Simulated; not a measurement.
# Ru4La2, r2SCAN: a self-consistent calculation at fixed positions

Program: an electronic-structure code (development build), plane waves with its own PAW datasets. The cell matches entry 1523459 of the Crystallography Open Database, at 0.971 times its volume per atom.

## Input

Lengths are in Å, energies in eV and positions fractional. Keys for the starting density, mixing and convergence are left out.

```yaml
crystal:
  lattice:
    - [0.0, 3.81691441, 3.81691441]
    - [3.81691441, 0.0, 3.81691441]
    - [3.81691441, 3.81691441, 0.0]
  atoms:
    - { symbol: Ru, position: [0.625, 0.625, 0.625] }
    - { symbol: Ru, position: [0.125, 0.625, 0.625] }
    - { symbol: Ru, position: [0.625, 0.625, 0.125] }
    - { symbol: Ru, position: [0.625, 0.125, 0.625] }
    - { symbol: La, position: [0.0, 0.0, 0.0] }
    - { symbol: La, position: [0.25, 0.25, 0.25] }
kpoints:
  mp_grid: { grid: [4, 4, 4], shift: [0.0, 0.0, 0.0] }
magnetization:
  spin_polarized: false
scf:
  occupations: { method: fermi_dirac }
  lower_state_search: "off"
hamiltonian:
  pseudopotentials: { kind: paw }
  xc: r2scan
basis:
  ecutwfc: 500
```

## Result

- Free energy: -36092.7950 eV per cell, -6015.4658 eV per atom (its zero depends on the PAW datasets)
- Energy extrapolated to zero smearing: -36092.6598 eV per cell
- Valence electrons: 86
- k-points at the start of the run: 8
- Spin: not polarised

Electrons near each atom are the smooth valence density's integral over a sphere (radii in Å: Ru 1.40, La 1.40). The spheres may overlap, only waves up to 11 Å⁻¹ are summed, and the values aren't ionic charges.

| Atom | Electrons |
|---|---|
| Ru 1 | 15.27 |
| Ru 2 | 15.27 |
| Ru 3 | 15.27 |
| Ru 4 | 15.27 |
| La 5 | 8.40 |
| La 6 | 8.40 |

Long-wave Fourier components of the smooth valence density, as its integral over the cell times exp(-iG·r), in electrons:

| h k l | d, Å | Re | Im |
|---|---|---|---|
| 0 1 0 | 4.407 | -11.1 | 11.1 |
| 1 0 0 | 4.407 | -11.1 | 11.1 |
| 1 1 1 | 4.407 | -11.1 | -11.1 |
| 0 0 1 | 4.407 | -11.1 | 11.1 |
| 1 2 1 | 2.699 | 6.35 | 0.00 |
| 1 -1 0 | 2.699 | 6.35 | 0.00 |
| 2 1 1 | 2.699 | 6.35 | 0.00 |
| 0 1 -1 | 2.699 | 6.35 | 0.00 |
| 1 0 -1 | 2.699 | 6.35 | 0.00 |
| 1 1 2 | 2.699 | 6.35 | 0.00 |
| 1 2 0 | 2.302 | 12.4 | 12.4 |
| 2 1 0 | 2.302 | 12.4 | 12.4 |
| 0 2 1 | 2.302 | 12.4 | 12.4 |
| 1 1 -1 | 2.302 | 12.4 | -12.4 |

This state isn't known to be the ground state.
